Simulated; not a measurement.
# Au3Ba3Ti3, PBE: a self-consistent calculation at fixed positions

Program: an electronic-structure code (development build), plane waves with its own PAW datasets. The cell is a known structure type with other elements put in, at an estimated volume. It was generated, and needn't be a real material.

## Input

Lengths are in Å, energies in eV and positions fractional. Keys for the starting density, mixing and convergence are left out.

```yaml
crystal:
  lattice:
    - [7.611357, 0.0, 0.0]
    - [-3.805678, 6.59163, 0.0]
    - [0.0, 0.0, 4.250421]
  atoms:
    - { symbol: Au, position: [0.0, 0.0, 0.5] }
    - { symbol: Ba, position: [0.245, 0.0, 0.0] }
    - { symbol: Ba, position: [0.755, 0.755, 0.0] }
    - { symbol: Ba, position: [0.0, 0.245, 0.0] }
    - { symbol: Au, position: [0.3333, 0.6667, 0.0] }
    - { symbol: Au, position: [0.6667, 0.3333, 0.0] }
    - { symbol: Ti, position: [0.585, 0.0, 0.5] }
    - { symbol: Ti, position: [0.415, 0.415, 0.5] }
    - { symbol: Ti, position: [0.0, 0.585, 0.5] }
kpoints:
  mp_grid: { grid: [3, 3, 4], shift: [0.0, 0.0, 0.0] }
magnetization:
  spin_polarized: false
scf:
  occupations: { method: fermi_dirac, width: 0.0344 }
  lower_state_search: "off"
hamiltonian:
  pseudopotentials: { kind: paw }
  xc: pbe
basis:
  ecutwfc: 420
```

## Result

- Free energy: -64789.6279 eV per cell, -7198.8475 eV per atom (its zero depends on the PAW datasets)
- Energy extrapolated to zero smearing: -64789.5891 eV per cell
- Valence electrons: 123
- k-points at the start of the run: 12
- Spin: not polarised

Electrons near each atom are the smooth valence density's integral over a sphere (radii in Å: Au 1.40, Ba 1.40, Ti 1.40). The spheres may overlap, only waves up to 11 Å⁻¹ are summed, and the values aren't ionic charges.

| Atom | Electrons |
|---|---|
| Au 1 | 18.22 |
| Ba 2 | 7.68 |
| Ba 3 | 7.68 |
| Ba 4 | 7.68 |
| Au 5 | 17.91 |
| Au 6 | 17.91 |
| Ti 7 | 10.51 |
| Ti 8 | 10.51 |
| Ti 9 | 10.51 |

Long-wave Fourier components of the smooth valence density, as its integral over the cell times exp(-iG·r), in electrons:

| h k l | d, Å | Re | Im |
|---|---|---|---|
| 1 0 0 | 6.592 | 0.61 | 0.00 |
| 0 1 0 | 6.592 | 0.61 | 0.00 |
| 1 -1 0 | 6.592 | 0.59 | 0.00 |
| 0 0 1 | 4.250 | 4.64 | 0.00 |
| 1 1 0 | 3.806 | 26.7 | 6.58 |
| 2 -1 0 | 3.806 | 26.7 | -6.58 |
| 1 -2 0 | 3.806 | 26.7 | 6.58 |
| 0 1 1 | 3.572 | -16.1 | 0.00 |
| 0 1 -1 | 3.572 | -16.1 | 0.00 |
| 1 0 1 | 3.572 | -16.1 | 0.00 |
| 1 0 -1 | 3.572 | -16.1 | 0.00 |
| 1 -1 1 | 3.572 | -16.1 | 0.00 |
| 1 -1 -1 | 3.572 | -16.1 | 0.00 |
| 2 0 0 | 3.296 | 11.2 | 0.00 |

This state isn't known to be the ground state.
